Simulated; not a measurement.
# As2EuMn2, LDA +U: a self-consistent calculation at fixed positions

Program: an electronic-structure code (development build), plane waves with its own PAW datasets. The cell is strained, with displaced atoms. It was generated, and needn't be a real material.

## Input

Lengths are in Å, energies in eV and positions fractional. Keys for the starting density, mixing and convergence are left out.

```yaml
crystal:
  lattice:
    - [2.194025, 3.697275, 0.02048]
    - [-2.110778, 3.649212, -0.008923]
    - [0.049554, 0.011245, 7.196573]
  atoms:
    - { symbol: As, position: [0.319761, 0.377046, 0.292817] }
    - { symbol: As, position: [0.722438, 0.594495, 0.758488] }
    - { symbol: Eu, position: [0.062758, 0.978312, 0.979575], spin: 7, spin_axis: [1.0, 0.0, 0.0] }
    - { symbol: Mn, position: [0.181655, 0.429137, 0.634462], spin: 4.5, spin_axis: [-0.5, 0.86602, 0.0] }
    - { symbol: Mn, position: [0.669, 0.716149, 0.340894], spin: 4.5, spin_axis: [-0.49999, -0.86603, 0.0] }
kpoints:
  mp_grid: { grid: [5, 5, 3], shift: [0.5, 0.5, 0.5] }
magnetization:
  noncollinear: true
  spin_orbit: false
scf:
  occupations: { method: fermi_dirac, width: 0.0106 }
hamiltonian:
  pseudopotentials: { kind: paw }
  xc: lda
  hubbard:
    projectors: all-electron-ortho-atomic
    sites: [{ species: Eu, l: f, u_eff: 6.08 }]
basis:
  ecutwfc: 420
```

## Result

- Free energy: -25794.2021 eV per cell, -5158.8404 eV per atom (its zero depends on the PAW datasets)
- Energy extrapolated to zero smearing: -25794.2012 eV per cell
- Valence electrons: 77
- k-points at the start of the run: 75
- Spin: spinor wavefunctions
- Total spin moment of the cell: about (6.7, 0.3, 0.0) μB

Electrons near each atom are the smooth valence density's integral over a sphere (radii in Å: As 1.40, Eu 1.40, Mn 1.40). The spheres may overlap, only waves up to 11 Å⁻¹ are summed, and the values aren't ionic charges. The spin moments are the program's own, under a smooth weight round each atom that overlaps its neighbours', so an atom can show some of a neighbour's spin and they needn't add up to the total.

| Atom | Electrons | Spin moment (x, y, z), μB |
|---|---|---|
| As 1 | 14.27 | -0.04, 0.00, 0.00 |
| As 2 | 14.71 | 0.14, 0.01, 0.00 |
| Eu 3 | 14.92 | 6.54, 0.31, 0.00 |
| Mn 4 | 14.77 | 3.01, 0.18, 0.00 |
| Mn 5 | 14.17 | -3.48, -0.21, 0.00 |

Eigenvalues of the Hubbard occupation matrices (spin and orbital together):

- Eu 3 4f: 0.00 0.00 0.00 0.00 0.00 0.00 0.00 0.98 0.99 0.99 0.99 0.99 0.99 0.99

Long-wave Fourier components of the smooth valence density, as its integral over the cell times exp(-iG·r), in electrons:

| h k l | d, Å | Re | Im |
|---|---|---|---|
| 0 0 1 | 7.196 | -4.76 | 1.14 |
| 1 0 0 | 3.750 | 3.15 | -3.94 |
| 0 1 0 | 3.677 | -19.1 | 6.28 |
| 1 1 0 | 3.672 | -14.9 | -2.80 |
| 0 0 2 | 3.598 | -16.1 | 8.85 |
| 1 0 1 | 3.344 | 6.68 | 12.4 |
| 1 0 -1 | 3.308 | 14.6 | -11.3 |
| 0 1 -1 | 3.288 | 20.6 | 6.72 |
| 1 1 1 | 3.275 | 29.3 | -5.73 |
| 1 1 -1 | 3.267 | 12.2 | -7.54 |
| 0 1 1 | 3.261 | 18.7 | -4.47 |
| 1 0 2 | 2.614 | 2.10 | -15.8 |
| 0 1 -2 | 2.585 | 32.9 | -6.49 |
| 1 0 -2 | 2.579 | 25.5 | 0.89 |

This state isn't known to be the ground state.
